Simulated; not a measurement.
# Tl4O6C2, PBE: a self-consistent calculation at fixed positions

Program: an electronic-structure code (development build), plane waves with its own PAW datasets. The cell is disordered. It was generated, and needn't be a real material.

## Input

Lengths are in Å, energies in eV and positions fractional. Keys for the starting density, mixing and convergence are left out.

```yaml
crystal:
  lattice:
    - [6.316396, 0.376781, 1.223504]
    - [-0.124694, 5.206287, -0.139272]
    - [0.179523, 0.522555, 6.51645]
  atoms:
    - { symbol: Tl, position: [0.132385, 0.024848, 0.522753] }
    - { symbol: Tl, position: [0.826154, 0.532587, 0.58556] }
    - { symbol: Tl, position: [0.690159, 0.978834, 0.956735] }
    - { symbol: Tl, position: [0.174187, 0.954938, 0.013429] }
    - { symbol: O, position: [0.566407, 0.36711, 0.355379] }
    - { symbol: O, position: [0.681574, 0.475464, 0.003642] }
    - { symbol: O, position: [0.809562, 0.05327, 0.31991] }
    - { symbol: O, position: [0.335901, 0.491987, 0.656415] }
    - { symbol: O, position: [0.311625, 0.34241, 0.198455] }
    - { symbol: O, position: [0.924618, 0.54807, 0.159998] }
    - { symbol: C, position: [0.511115, 0.107812, 0.627483] }
    - { symbol: C, position: [0.412867, 0.71237, 0.268836] }
kpoints:
  mp_grid: { grid: [3, 4, 3], shift: [0.0, 0.5, 0.5] }
magnetization:
  spin_polarized: false
scf:
  occupations: { method: fermi_dirac }
  lower_state_search: "off"
hamiltonian:
  pseudopotentials: { kind: paw }
  xc: pbe
basis:
  ecutwfc: 420
```

## Result

- Free energy: -49651.6933 eV per cell, -4137.6411 eV per atom (its zero depends on the PAW datasets)
- Energy extrapolated to zero smearing: -49651.5299 eV per cell
- Valence electrons: 96
- k-points at the start of the run: 18
- Spin: not polarised

Electrons near each atom are the smooth valence density's integral over a sphere (radii in Å: Tl 1.40, O 0.95, C 1.06). The spheres may overlap, only waves up to 11 Å⁻¹ are summed, and the values aren't ionic charges.

| Atom | Electrons |
|---|---|
| Tl 1 | 11.14 |
| Tl 2 | 11.11 |
| Tl 3 | 11.12 |
| Tl 4 | 11.12 |
| O 5 | 5.17 |
| O 6 | 5.25 |
| O 7 | 5.28 |
| O 8 | 5.24 |
| O 9 | 5.25 |
| O 10 | 5.21 |
| C 11 | 2.95 |
| C 12 | 2.94 |

Long-wave Fourier components of the smooth valence density, as the integral over the cell of the density times exp(-iG·r), in electrons:

| h k l | d, Å | Re | Im |
|---|---|---|---|
| 0 0 1 | 6.371 | -0.10 | -6.79 |
| 1 0 0 | 6.285 | 1.66 | 5.66 |
| 0 1 0 | 5.202 | 4.09 | -4.06 |
| 1 0 1 | 5.065 | -4.59 | 3.50 |
| 0 1 1 | 4.126 | 4.77 | 7.63 |
| 1 0 -1 | 4.052 | -2.83 | 3.56 |
| 1 1 0 | 4.045 | 6.04 | -3.49 |
| 1 -1 0 | 3.971 | 8.17 | -15.7 |
| 0 1 -1 | 3.939 | 12.2 | 4.49 |
| 1 1 1 | 3.728 | -0.17 | -0.55 |
| 1 -1 1 | 3.537 | -3.85 | 2.02 |
| 1 -1 -1 | 3.224 | -4.89 | 5.88 |
| 0 0 2 | 3.186 | 14.9 | -11.0 |
| 1 1 -1 | 3.169 | -6.01 | 6.94 |

This state isn't known to be the ground state.
